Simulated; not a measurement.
# Au4ZnGa2, r2SCAN: a self-consistent calculation at fixed positions

Program: an electronic-structure code (development build), plane waves with its own PAW datasets. The cell is a known structure type with other elements put in, then strained and with its atoms displaced. It was generated, and needn't be a real material.

## Input

Lengths are in Å, energies in eV and positions fractional. Keys for the starting density, mixing and convergence are left out.

```yaml
crystal:
  lattice:
    - [-0.096054, 5.379097, -0.074972]
    - [5.279178, -0.096054, -0.073748]
    - [2.661463, 2.712584, -5.166929]
  atoms:
    - { symbol: Au, position: [0.387519, 0.369968, 0.774118] }
    - { symbol: Au, position: [0.639821, 0.125287, 0.247865] }
    - { symbol: Au, position: [0.825465, 0.8811, 0.766698] }
    - { symbol: Au, position: [0.172432, 0.638431, 0.211989] }
    - { symbol: Zn, position: [0.231798, 0.717404, 0.5188] }
    - { symbol: Ga, position: [0.751022, 0.234415, 0.528024] }
    - { symbol: Ga, position: [0.021735, 0.001783, 0.001833] }
kpoints:
  mp_grid: { grid: [4, 4, 4], shift: [0.5, 0.0, 0.0] }
magnetization:
  spin_polarized: false
scf:
  occupations: { method: fermi_dirac }
  lower_state_search: "off"
hamiltonian:
  pseudopotentials: { kind: paw }
  xc: r2scan
basis:
  ecutwfc: 500
```

## Result

- Free energy: -63556.4652 eV per cell, -9079.4950 eV per atom (its zero depends on the PAW datasets)
- Energy extrapolated to zero smearing: -63556.4345 eV per cell
- Valence electrons: 114
- k-points at the start of the run: 32
- Spin: not polarised

Electrons near each atom are the smooth valence density's integral over a sphere (radii in Å: Au 1.40, Zn 1.40, Ga 1.40). The spheres may overlap, only waves up to 11 Å⁻¹ are summed, and the values aren't ionic charges.

| Atom | Electrons |
|---|---|
| Au 1 | 18.16 |
| Au 2 | 18.00 |
| Au 3 | 18.21 |
| Au 4 | 18.05 |
| Zn 5 | 11.71 |
| Ga 6 | 13.19 |
| Ga 7 | 13.00 |

Long-wave Fourier components of the smooth valence density, as its integral over the cell times exp(-iG·r), in electrons:

| h k l | d, Å | Re | Im |
|---|---|---|---|
| 0 0 1 | 5.090 | -2.19 | 3.21 |
| 1 0 1 | 4.810 | 4.36 | -7.17 |
| 0 1 1 | 4.739 | 11.3 | 2.18 |
| 1 0 0 | 4.698 | 4.81 | 1.32 |
| 0 1 0 | 4.630 | 11.7 | -0.97 |
| 1 -1 0 | 3.836 | -10.0 | 8.15 |
| 1 1 1 | 3.698 | -8.96 | -5.29 |
| 1 -1 -1 | 3.063 | 26.0 | -45.4 |
| 1 -1 1 | 3.063 | 26.9 | 41.3 |
| 1 1 2 | 3.050 | 23.3 | -49.9 |
| 1 1 0 | 2.937 | 28.5 | 46.8 |
| 1 0 2 | 2.907 | 12.3 | -7.77 |
| 0 1 2 | 2.891 | 9.21 | 2.59 |
| 1 0 -1 | 2.833 | 12.3 | -2.77 |

This state isn't known to be the ground state.
